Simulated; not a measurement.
# Li4Zn4P4, r2SCAN: a self-consistent calculation at fixed positions

Program: an electronic-structure code (development build), plane waves with its own PAW datasets. The cell is a crystal's, with a point defect. It was generated, and needn't be a real material.

## Input

Lengths are in Å, energies in eV and positions fractional. Keys for the starting density, mixing and convergence are left out.

```yaml
crystal:
  lattice:
    - [-2.888906, 0.140389, 2.960987]
    - [3.115358, -5.81992, 2.906661]
    - [2.71775, 5.70309, 3.070609]
  atoms:
    - { symbol: Li, position: [0.077408, 0.392987, 0.144818] }
    - { symbol: Li, position: [0.04677, 0.880808, 0.637211] }
    - { symbol: Li, position: [0.598321, 0.338951, 0.580174] }
    - { symbol: Li, position: [0.494596, 0.855705, 0.088687] }
    - { symbol: Zn, position: [0.015398, 0.117269, 0.366191] }
    - { symbol: P, position: [0.974318, 0.639007, 0.86014] }
    - { symbol: Zn, position: [0.46106, 0.125225, 0.875827] }
    - { symbol: Zn, position: [0.483825, 0.646144, 0.37509] }
    - { symbol: P, position: [0.997555, 0.0172, 0.017766] }
    - { symbol: Zn, position: [0.071783, 0.496592, 0.536607] }
    - { symbol: P, position: [0.530073, 0.987114, 0.5247] }
    - { symbol: P, position: [0.519562, 0.52434, 0.015138] }
kpoints:
  mp_grid: { grid: [4, 3, 3], shift: [0.5, 0.0, 0.0] }
magnetization:
  spin_polarized: false
scf:
  occupations: { method: fermi_dirac }
  lower_state_search: "off"
hamiltonian:
  pseudopotentials: { kind: paw }
  xc: r2scan
total_charge: -2
basis:
  ecutwfc: 500
```

## Result

- Free energy: -17148.3361 eV per cell, -1429.0280 eV per atom (its zero depends on the PAW datasets)
- Energy extrapolated to zero smearing: -17148.2907 eV per cell
- Valence electrons: 82
- k-points at the start of the run: 18
- Spin: not polarised

Electrons near each atom are the smooth valence density's integral over a sphere (radii in Å: Li 1.40, Zn 1.40, P 1.39). The spheres may overlap, only waves up to 11 Å⁻¹ are summed, and the values aren't ionic charges.

| Atom | Electrons |
|---|---|
| Li 1 | 3.01 |
| Li 2 | 3.13 |
| Li 3 | 3.04 |
| Li 4 | 3.07 |
| Zn 5 | 11.43 |
| P 6 | 4.68 |
| Zn 7 | 11.43 |
| Zn 8 | 11.53 |
| P 9 | 4.77 |
| Zn 10 | 11.74 |
| P 11 | 4.78 |
| P 12 | 4.68 |

Long-wave Fourier components of the smooth valence density, as its integral over the cell times exp(-iG·r), in electrons:

| h k l | d, Å | Re | Im |
|---|---|---|---|
| 0 1 0 | 6.852 | -0.37 | -3.02 |
| 0 0 1 | 6.662 | -11.6 | -3.00 |
| 0 1 -1 | 5.750 | 6.70 | -4.89 |
| 0 1 1 | 4.173 | 13.0 | -1.43 |
| 1 0 0 | 4.128 | -0.44 | -7.63 |
| 1 0 1 | 3.608 | -10.6 | -0.56 |
| 1 -1 0 | 3.567 | -0.70 | 8.35 |
| 0 2 -1 | 3.523 | -0.36 | 0.00 |
| 1 1 0 | 3.506 | -2.72 | -4.38 |
| 1 -1 1 | 3.468 | 20.6 | -28.6 |
| 0 1 -2 | 3.445 | -9.77 | -8.85 |
| 0 2 0 | 3.426 | 13.1 | -21.8 |
| 1 0 -1 | 3.417 | -10.4 | 5.35 |
| 0 0 2 | 3.331 | 14.5 | 15.9 |

This state isn't known to be the ground state.
